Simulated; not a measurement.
# SnI4, PBE: a self-consistent calculation at fixed positions

Program: an electronic-structure code (development build), plane waves with its own PAW datasets. The cell matches entry 1010043 of the Crystallography Open Database, at 0.972 times its volume per atom.

## Input

Lengths are in Å, energies in eV and positions fractional. Keys for the starting density, mixing and convergence are left out.

```yaml
crystal:
  lattice:
    - [6.062916, 0.0, 0.0]
    - [0.0, 6.062916, 0.0]
    - [0.0, 0.0, 6.062916]
  atoms:
    - { symbol: Sn, position: [0.0, 0.0, 0.0] }
    - { symbol: I, position: [0.25, 0.25, 0.25] }
    - { symbol: I, position: [0.75, 0.75, 0.25] }
    - { symbol: I, position: [0.25, 0.75, 0.75] }
    - { symbol: I, position: [0.75, 0.25, 0.75] }
kpoints:
  mp_grid: { grid: [3, 3, 3], shift: [0.5, 0.5, 0.5] }
magnetization:
  spin_polarized: false
scf:
  occupations: { method: fermi_dirac }
  lower_state_search: "off"
hamiltonian:
  pseudopotentials: { kind: paw }
  xc: pbe
basis:
  ecutwfc: 420
```

## Result

- Free energy: -36077.2580 eV per cell, -7215.4516 eV per atom (its zero depends on the PAW datasets)
- Energy extrapolated to zero smearing: -36077.2575 eV per cell
- Valence electrons: 82
- k-points at the start of the run: 4
- Spin: not polarised

Electrons near each atom are the smooth valence density's integral over a sphere (radii in Å: Sn 1.40, I 1.40). The spheres may overlap, only waves up to 11 Å⁻¹ are summed, and the values aren't ionic charges.

| Atom | Electrons |
|---|---|
| Sn 1 | 12.33 |
| I 2 | 15.11 |
| I 3 | 15.11 |
| I 4 | 15.11 |
| I 5 | 15.11 |

Long-wave Fourier components of the smooth valence density, as its integral over the cell times exp(-iG·r), in electrons:

| h k l | d, Å | Re | Im |
|---|---|---|---|
| 0 0 1 | 6.063 | 11.8 | 0.00 |
| 0 1 0 | 6.063 | 11.8 | 0.00 |
| 1 0 0 | 6.063 | 11.8 | 0.00 |
| 0 1 1 | 4.287 | 10.0 | 0.00 |
| 0 1 -1 | 4.287 | 10.0 | 0.00 |
| 1 0 1 | 4.287 | 10.0 | 0.00 |
| 1 0 -1 | 4.287 | 10.0 | 0.00 |
| 1 1 0 | 4.287 | 10.0 | 0.00 |
| 1 -1 0 | 4.287 | 10.0 | 0.00 |
| 1 1 1 | 3.500 | 9.13 | 45.6 |
| 1 1 -1 | 3.500 | 9.13 | -45.6 |
| 1 -1 1 | 3.500 | 9.13 | -45.6 |
| 1 -1 -1 | 3.500 | 9.13 | 45.6 |
| 0 0 2 | 3.031 | -32.6 | 0.00 |

This state isn't known to be the ground state.
